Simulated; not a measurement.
# Y2Mn2Bi4, r2SCAN: a self-consistent calculation at fixed positions

Program: an electronic-structure code (development build), plane waves with its own PAW datasets. The cell is a known structure type with other elements put in, at an estimated volume. It was generated, and needn't be a real material.

## Input

Lengths are in Å, energies in eV and positions fractional. Keys for the starting density, mixing and convergence are left out.

```yaml
crystal:
  lattice:
    - [4.487228, 0.0, 0.0]
    - [0.0, 4.487228, 0.0]
    - [0.0, 0.0, 11.048552]
  atoms:
    - { symbol: "Y", position: [0.0, 0.5, 0.724] }
    - { symbol: "Y", position: [0.5, 0.0, 0.276] }
    - { symbol: Mn, position: [0.0, 0.0, 0.0] }
    - { symbol: Mn, position: [0.5, 0.5, 0.0] }
    - { symbol: Bi, position: [0.0, 0.0, 0.5] }
    - { symbol: Bi, position: [0.5, 0.5, 0.5] }
    - { symbol: Bi, position: [0.0, 0.5, 0.1615] }
    - { symbol: Bi, position: [0.5, 0.0, 0.8385] }
kpoints:
  mp_grid: { grid: [4, 4, 2], shift: [0.0, 0.0, 0.0] }
magnetization:
  spin_polarized: false
scf:
  occupations: { method: fermi_dirac }
  lower_state_search: "off"
hamiltonian:
  pseudopotentials: { kind: paw }
  xc: r2scan
basis:
  ecutwfc: 500
```

## Result

- Free energy: -65170.3077 eV per cell, -8146.2885 eV per atom (its zero depends on the PAW datasets)
- Energy extrapolated to zero smearing: -65170.1091 eV per cell
- Valence electrons: 112
- k-points at the start of the run: 12
- Spin: not polarised

Electrons near each atom are the smooth valence density's integral over a sphere (radii in Å: Y 1.40, Mn 1.40, Bi 1.40). The spheres may overlap, only waves up to 11 Å⁻¹ are summed, and the values aren't ionic charges.

| Atom | Electrons |
|---|---|
| Y 1 | 8.70 |
| Y 2 | 8.70 |
| Mn 3 | 14.08 |
| Mn 4 | 14.08 |
| Bi 5 | 12.95 |
| Bi 6 | 12.95 |
| Bi 7 | 12.96 |
| Bi 8 | 12.96 |

Long-wave Fourier components of the smooth valence density, as its integral over the cell times exp(-iG·r), in electrons:

| h k l | d, Å | Re | Im |
|---|---|---|---|
| 0 0 1 | 11.049 | 12.4 | 0.00 |
| 0 0 2 | 5.524 | 24.4 | 0.00 |
| 0 1 1 | 4.157 | 0.00 | 4.02 |
| 0 1 -1 | 4.157 | 0.00 | -4.02 |
| 1 0 1 | 4.157 | 0.00 | -4.02 |
| 1 0 -1 | 4.157 | 0.00 | 4.02 |
| 0 0 3 | 3.683 | -8.99 | 0.00 |
| 0 1 2 | 3.483 | 0.00 | 20.3 |
| 0 1 -2 | 3.483 | 0.00 | -20.3 |
| 1 0 2 | 3.483 | 0.00 | -20.3 |
| 1 0 -2 | 3.483 | 0.00 | 20.3 |
| 1 1 0 | 3.173 | 10.5 | 0.00 |
| 1 -1 0 | 3.173 | 10.5 | 0.00 |
| 1 1 1 | 3.050 | -1.96 | 0.00 |

This state isn't known to be the ground state.
